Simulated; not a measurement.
# Pt4Sb4Os4, a composed functional: a self-consistent calculation at fixed positions

Program: an electronic-structure code (development build), plane waves with its own PAW datasets. The cell is a known structure type with other elements put in, then strained and with its atoms displaced. It was generated, and needn't be a real material.

## Input

Lengths are in Å, energies in eV and positions fractional. Keys for the starting density, mixing and convergence are left out.

```yaml
crystal:
  lattice:
    - [6.503717, -0.010927, -0.123686]
    - [-0.010927, 6.559106, 0.028955]
    - [-0.123686, 0.028955, 6.572047]
  atoms:
    - { symbol: Pt, position: [0.99452, 0.99232, 0.99373] }
    - { symbol: Pt, position: [0.49286, 0.006911, 0.49382] }
    - { symbol: Pt, position: [0.506034, 0.50088, 0.008819] }
    - { symbol: Pt, position: [0.985155, 0.50521, 0.487645] }
    - { symbol: Sb, position: [0.385357, 0.364627, 0.369065] }
    - { symbol: Sb, position: [0.118497, 0.637874, 0.869672] }
    - { symbol: Sb, position: [0.87144, 0.115308, 0.612581] }
    - { symbol: Sb, position: [0.642233, 0.882216, 0.143687] }
    - { symbol: Os, position: [0.623886, 0.61739, 0.61364] }
    - { symbol: Os, position: [0.883214, 0.375509, 0.14274] }
    - { symbol: Os, position: [0.132829, 0.90256, 0.3818] }
    - { symbol: Os, position: [0.376867, 0.110059, 0.868179] }
kpoints:
  mp_grid: { grid: [3, 3, 3], shift: [0.0, 0.5, 0.5] }
magnetization:
  spin_polarized: false
scf:
  occupations: { method: fermi_dirac }
  lower_state_search: "off"
hamiltonian:
  pseudopotentials: { kind: paw }
  xc:
    exchange: { pbe: { weight: 1.0, kappa: 0.797, mu: 0.1487 } }
    correlation: lda
basis:
  ecutwfc: 420
```

## Result

- Free energy: -121369.9279 eV per cell, -10114.1607 eV per atom (its zero depends on the PAW datasets)
- Energy extrapolated to zero smearing: -121369.5965 eV per cell
- Valence electrons: 196
- k-points at the start of the run: 14
- Spin: not polarised

Electrons near each atom are the smooth valence density's integral over a sphere (radii in Å: Pt 1.40, Sb 1.40, Os 1.40). The spheres may overlap, only waves up to 11 Å⁻¹ are summed, and the values aren't ionic charges.

| Atom | Electrons |
|---|---|
| Pt 1 | 17.08 |
| Pt 2 | 17.20 |
| Pt 3 | 16.95 |
| Pt 4 | 17.03 |
| Sb 5 | 13.12 |
| Sb 6 | 13.05 |
| Sb 7 | 13.11 |
| Sb 8 | 13.09 |
| Os 9 | 14.49 |
| Os 10 | 14.52 |
| Os 11 | 14.56 |
| Os 12 | 14.43 |

Long-wave Fourier components of the smooth valence density, as its integral over the cell times exp(-iG·r), in electrons:

| h k l | d, Å | Re | Im |
|---|---|---|---|
| 0 0 1 | 6.568 | -4.44 | -4.85 |
| 0 1 0 | 6.559 | 4.27 | -0.35 |
| 1 0 0 | 6.500 | 0.39 | 3.13 |
| 1 0 -1 | 4.710 | -1.31 | -0.27 |
| 0 1 1 | 4.662 | -4.20 | 3.26 |
| 1 -1 0 | 4.624 | 1.63 | -8.05 |
| 0 1 -1 | 4.621 | 2.53 | -0.77 |
| 1 1 0 | 4.610 | 0.31 | -2.90 |
| 1 0 1 | 4.535 | 4.32 | -1.85 |
| 1 -1 -1 | 3.841 | 18.1 | 2.15 |
| 1 1 -1 | 3.811 | 23.2 | 2.41 |
| 1 1 1 | 3.737 | 19.4 | 6.20 |
| 1 -1 1 | 3.724 | 22.8 | 2.00 |
| 0 0 2 | 3.284 | 44.1 | 2.96 |

This state isn't known to be the ground state.
